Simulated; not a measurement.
# Ba3Dy4O9, PBE: a self-consistent calculation at fixed positions

Program: an electronic-structure code (development build), plane waves with its own PAW datasets. The cell is strained, with displaced atoms. It was generated, and needn't be a real material.

## Input

Lengths are in Å, energies in eV and positions fractional. Keys for the starting density, mixing and convergence are left out.

```yaml
crystal:
  lattice:
    - [6.063812, 0.021895, -0.063742]
    - [-3.012944, 5.337093, -0.074925]
    - [-3.11323, 1.602172, 8.397826]
  atoms:
    - { symbol: Ba, position: [0.997547, 0.99667, 0.998133] }
    - { symbol: Ba, position: [0.14297, 0.831354, 0.49496] }
    - { symbol: Ba, position: [0.579081, 0.445476, 0.715173] }
    - { symbol: Dy, position: [0.411645, 0.567109, 0.287304] }
    - { symbol: Dy, position: [0.879132, 0.149518, 0.595403] }
    - { symbol: Dy, position: [0.727537, 0.266165, 0.203139] }
    - { symbol: Dy, position: [0.285784, 0.677521, 0.890785] }
    - { symbol: O, position: [0.140699, 0.419427, 0.726144] }
    - { symbol: O, position: [0.584598, 0.01264, 0.73314] }
    - { symbol: O, position: [0.997905, 0.835048, 0.74239] }
    - { symbol: O, position: [0.104502, 0.267332, 0.401974] }
    - { symbol: O, position: [0.727325, 0.437406, 0.395518] }
    - { symbol: O, position: [0.554484, 0.906875, 0.400199] }
    - { symbol: O, position: [0.036206, 0.406556, 0.082179] }
    - { symbol: O, position: [0.577812, 0.559261, 0.080236] }
    - { symbol: O, position: [0.446529, 0.93944, 0.082645] }
kpoints:
  mp_grid: { grid: [4, 4, 2], shift: [0.5, 0.0, 0.0] }
magnetization:
  spin_polarized: false
scf:
  occupations: { method: fermi_dirac }
  lower_state_search: "off"
hamiltonian:
  pseudopotentials: { kind: paw }
  xc: pbe
basis:
  ecutwfc: 420
```

## Result

- Free energy: -65385.7829 eV per cell, -4086.6114 eV per atom (its zero depends on the PAW datasets)
- Energy extrapolated to zero smearing: -65384.3322 eV per cell
- Valence electrons: 164
- k-points at the start of the run: 16
- Spin: not polarised

Electrons near each atom are the smooth valence density's integral over a sphere (radii in Å: Ba 1.40, Dy 1.40, O 0.95). The spheres may overlap, only waves up to 11 Å⁻¹ are summed, and the values aren't ionic charges.

| Atom | Electrons |
|---|---|
| Ba 1 | 7.39 |
| Ba 2 | 7.45 |
| Ba 3 | 7.43 |
| Dy 4 | 18.07 |
| Dy 5 | 18.28 |
| Dy 6 | 18.11 |
| Dy 7 | 18.10 |
| O 8 | 5.76 |
| O 9 | 5.63 |
| O 10 | 5.69 |
| O 11 | 5.67 |
| O 12 | 5.66 |
| O 13 | 5.62 |
| O 14 | 5.65 |
| O 15 | 5.65 |
| O 16 | 5.63 |

Long-wave Fourier components of the smooth valence density, as the integral over the cell of the density times exp(-iG·r), in electrons:

| h k l | d, Å | Re | Im |
|---|---|---|---|
| 0 0 1 | 8.395 | -2.38 | -7.01 |
| 0 1 0 | 5.271 | -12.9 | -6.44 |
| 1 -1 -1 | 5.146 | -7.36 | -5.08 |
| 1 0 0 | 5.136 | -5.32 | 3.16 |
| 1 0 -1 | 4.943 | -20.9 | -35.8 |
| 1 -1 0 | 4.856 | -22.1 | 35.9 |
| 0 1 1 | 4.851 | -21.8 | 33.4 |
| 0 0 2 | 4.198 | -14.1 | -4.36 |
| 0 1 -1 | 4.158 | 2.93 | -1.91 |
| 1 -1 -2 | 4.033 | 5.50 | -5.02 |
| 1 0 1 | 3.976 | 1.55 | 8.11 |
| 1 0 -2 | 3.718 | -10.1 | 5.23 |
| 1 -1 1 | 3.641 | -9.83 | -3.57 |
| 0 1 2 | 3.595 | -10.4 | -6.31 |

This state isn't known to be the ground state. Spin polarisation was switched off, and a magnetic state may lie much lower.
